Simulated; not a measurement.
# Se2SmNi2, r2SCAN: a self-consistent calculation at fixed positions

Program: an electronic-structure code (development build), plane waves with its own PAW datasets. The cell is a known structure type with other elements put in, at an estimated volume. It was generated, and needn't be a real material.

## Input

Lengths are in Å, energies in eV and positions fractional. Keys for the starting density, mixing and convergence are left out.

```yaml
crystal:
  lattice:
    - [0.0, 3.85850115, 0.0]
    - [3.85850115, 0.0, 0.0]
    - [1.92925058, 1.92925058, -6.65561622]
  atoms:
    - { symbol: Se, position: [0.36, 0.36, 0.28] }
    - { symbol: Se, position: [0.64, 0.64, 0.72] }
    - { symbol: Sm, position: [0.0, 0.0, 0.0] }
    - { symbol: Ni, position: [0.75, 0.25, 0.5] }
    - { symbol: Ni, position: [0.25, 0.75, 0.5] }
kpoints:
  mp_grid: { grid: [5, 5, 3], shift: [0.0, 0.0, 0.0] }
magnetization:
  spin_polarized: true
scf:
  occupations: { method: fermi_dirac, width: 0.0139 }
hamiltonian:
  pseudopotentials: { kind: paw }
  xc: r2scan
basis:
  ecutwfc: 500
```

## Result

- Free energy: -30909.2369 eV per cell, -6181.8474 eV per atom (its zero depends on the PAW datasets)
- Energy extrapolated to zero smearing: -30909.2353 eV per cell
- Valence electrons: 84
- k-points at the start of the run: 24
- Spin: collinear
- Total spin moment of the cell: about -4.0 μB

Electrons near each atom are the smooth valence density's integral over a sphere (radii in Å: Se 1.40, Sm 1.40, Ni 1.38). The spheres may overlap, only waves up to 11 Å⁻¹ are summed, and the values aren't ionic charges. The spin moments are the program's own, from other spheres that don't overlap.

| Atom | Electrons | Spin moment, μB |
|---|---|---|
| Se 1 | 15.27 | 0.14 |
| Se 2 | 15.27 | 0.14 |
| Sm 3 | 13.72 | -5.84 |
| Ni 4 | 17.70 | 0.89 |
| Ni 5 | 17.70 | 0.89 |

Long-wave Fourier components of the smooth valence density, as its integral over the cell times exp(-iG·r), in electrons:

| h k l | d, Å | Re | Im |
|---|---|---|---|
| 0 0 1 | 6.656 | -25.6 | 0.00 |
| 0 1 1 | 3.706 | -5.31 | 0.00 |
| 1 0 1 | 3.706 | -5.31 | 0.00 |
| 0 1 0 | 3.706 | -5.30 | 0.00 |
| 1 0 0 | 3.706 | -5.30 | 0.00 |
| 0 0 2 | 3.328 | 16.5 | 0.00 |
| 0 1 2 | 2.912 | 27.2 | 0.00 |
| 0 1 -1 | 2.912 | 27.2 | 0.00 |
| 1 0 2 | 2.912 | 27.2 | 0.00 |
| 1 0 -1 | 2.912 | 27.2 | 0.00 |
| 1 1 1 | 2.728 | 2.43 | 0.00 |
| 1 -1 0 | 2.728 | 2.43 | 0.00 |
| 1 1 0 | 2.525 | 28.6 | 0.00 |
| 1 1 2 | 2.525 | 28.6 | 0.00 |

This state isn't known to be the ground state. An open f shell has many self-consistent states, and a run often ends in a higher one.
